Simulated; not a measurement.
# NaBa2ReO6, PBE: a self-consistent calculation at fixed positions

Program: an electronic-structure code (development build), plane waves with its own PAW datasets. The cell is strained, with displaced atoms. It was generated, and needn't be a real material.

## Input

Lengths are in Å, energies in eV and positions fractional. Keys for the starting density, mixing and convergence are left out.

```yaml
crystal:
  lattice:
    - [-0.095548, 4.221433, 4.176156]
    - [3.984331, 0.113732, 3.966876]
    - [4.211838, 4.23966, -0.113775]
  atoms:
    - { symbol: Na, position: [0.510495, 0.501497, 0.520953] }
    - { symbol: Ba, position: [0.236222, 0.249008, 0.279821] }
    - { symbol: Ba, position: [0.737745, 0.825039, 0.734412] }
    - { symbol: Re, position: [0.990921, 0.979208, 0.013963] }
    - { symbol: O, position: [0.792407, 0.195336, 0.214961] }
    - { symbol: O, position: [0.223729, 0.810153, 0.197314] }
    - { symbol: O, position: [0.217481, 0.77465, 0.767889] }
    - { symbol: O, position: [0.744884, 0.254121, 0.773547] }
    - { symbol: O, position: [0.213773, 0.277033, 0.717095] }
    - { symbol: O, position: [0.803618, 0.769679, 0.184201] }
kpoints:
  mp_grid: { grid: [4, 4, 4], shift: [0.5, 0.0, 0.0] }
magnetization:
  spin_polarized: false
scf:
  occupations: { method: fermi_dirac }
  lower_state_search: "off"
hamiltonian:
  pseudopotentials: { kind: paw }
  xc: pbe
basis:
  ecutwfc: 420
```

## Result

- Free energy: -27663.8825 eV per cell, -2766.3883 eV per atom (its zero depends on the PAW datasets)
- Energy extrapolated to zero smearing: -27663.8823 eV per cell
- Valence electrons: 80
- k-points at the start of the run: 32
- Spin: not polarised

Electrons near each atom are the smooth valence density's integral over a sphere (radii in Å: Na 1.40, Ba 1.40, Re 1.40, O 0.95). The spheres may overlap, only waves up to 11 Å⁻¹ are summed, and the values aren't ionic charges.

| Atom | Electrons |
|---|---|
| Na 1 | 8.76 |
| Ba 2 | 7.38 |
| Ba 3 | 7.40 |
| Re 4 | 15.95 |
| O 5 | 5.86 |
| O 6 | 5.81 |
| O 7 | 5.74 |
| O 8 | 5.69 |
| O 9 | 5.62 |
| O 10 | 5.99 |

Long-wave Fourier components of the smooth valence density, as its integral over the cell times exp(-iG·r), in electrons:

| h k l | d, Å | Re | Im |
|---|---|---|---|
| 0 0 1 | 4.927 | 7.21 | 1.20 |
| 1 0 0 | 4.899 | 9.93 | 0.83 |
| 1 1 1 | 4.748 | 7.33 | 3.28 |
| 0 1 0 | 4.577 | 10.1 | 0.49 |
| 1 0 1 | 4.171 | 17.5 | -1.18 |
| 0 1 1 | 4.135 | 18.6 | 1.47 |
| 1 1 0 | 4.118 | 18.1 | 4.58 |
| 1 0 -1 | 3.039 | 14.3 | 6.31 |
| 1 1 2 | 2.986 | 12.2 | -2.16 |
| 2 1 1 | 2.968 | 12.8 | -1.76 |
| 0 1 -1 | 2.895 | 13.0 | 7.99 |
| 1 -1 0 | 2.889 | 12.5 | 0.19 |
| 1 2 1 | 2.809 | 11.0 | -5.21 |
| 0 1 2 | 2.568 | 0.51 | 1.20 |

This state isn't known to be the ground state.
